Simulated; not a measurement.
# Pb2Ti2O6, r2SCAN: a self-consistent calculation at fixed positions

Program: an electronic-structure code (development build), plane waves with its own PAW datasets. The cell matches entry 2107532 of the Crystallography Open Database, at 1.018 times its volume per atom.

## Input

Lengths are in Å, energies in eV and positions fractional. Keys for the starting density, mixing and convergence are left out.

```yaml
crystal:
  lattice:
    - [3.99055364, 0.0, 0.0]
    - [0.0, 3.99055364, 0.0]
    - [0.0, 0.0, 7.98110728]
  atoms:
    - { symbol: Pb, position: [0.0, 0.0, 0.0] }
    - { symbol: Pb, position: [0.0, 0.0, 0.5] }
    - { symbol: Ti, position: [0.5, 0.5, 0.25] }
    - { symbol: Ti, position: [0.5, 0.5, 0.75] }
    - { symbol: O, position: [0.0, 0.5, 0.25] }
    - { symbol: O, position: [0.0, 0.5, 0.75] }
    - { symbol: O, position: [0.5, 0.0, 0.25] }
    - { symbol: O, position: [0.5, 0.0, 0.75] }
    - { symbol: O, position: [0.5, 0.5, 0.0] }
    - { symbol: O, position: [0.5, 0.5, 0.5] }
kpoints:
  mp_grid: { grid: [5, 5, 3], shift: [0.5, 0.5, 0.0] }
magnetization:
  spin_polarized: true
scf:
  occupations: { method: fermi_dirac }
hamiltonian:
  pseudopotentials: { kind: paw }
  xc: r2scan
basis:
  ecutwfc: 500
```

## Result

- Free energy: -32271.4028 eV per cell, -3227.1403 eV per atom (its zero depends on the PAW datasets)
- Energy extrapolated to zero smearing: -32271.4028 eV per cell
- Valence electrons: 88
- k-points at the start of the run: 12
- Spin: collinear, with every site's spin moment under 0.01 μB

Electrons near each atom are the smooth valence density's integral over a sphere (radii in Å: Pb 1.40, Ti 1.40, O 0.95). The spheres may overlap, only waves up to 11 Å⁻¹ are summed, and the values aren't ionic charges.

| Atom | Electrons |
|---|---|
| Pb 1 | 11.74 |
| Pb 2 | 11.74 |
| Ti 3 | 11.63 |
| Ti 4 | 11.63 |
| O 5 | 5.71 |
| O 6 | 5.71 |
| O 7 | 5.71 |
| O 8 | 5.71 |
| O 9 | 5.71 |
| O 10 | 5.71 |

Long-wave Fourier components of the smooth valence density, as its integral over the cell times exp(-iG·r), in electrons:

| h k l | d, Å | Re | Im |
|---|---|---|---|
| 0 0 2 | 3.991 | -8.70 | 0.00 |
| 0 1 0 | 3.991 | -8.70 | 0.00 |
| 1 0 0 | 3.991 | -8.70 | 0.00 |
| 0 1 2 | 2.822 | 18.8 | 0.00 |
| 0 1 -2 | 2.822 | 18.8 | 0.00 |
| 1 0 2 | 2.822 | 18.8 | 0.00 |
| 1 0 -2 | 2.822 | 18.8 | 0.00 |
| 1 1 0 | 2.822 | 18.8 | 0.00 |
| 1 -1 0 | 2.822 | 18.8 | 0.00 |
| 1 1 2 | 2.304 | 21.4 | 0.00 |
| 1 1 -2 | 2.304 | 21.4 | 0.00 |
| 1 -1 2 | 2.304 | 21.4 | 0.00 |
| 1 -1 -2 | 2.304 | 21.4 | 0.00 |
| 0 0 4 | 1.995 | 36.2 | 0.00 |

This state isn't known to be the ground state.
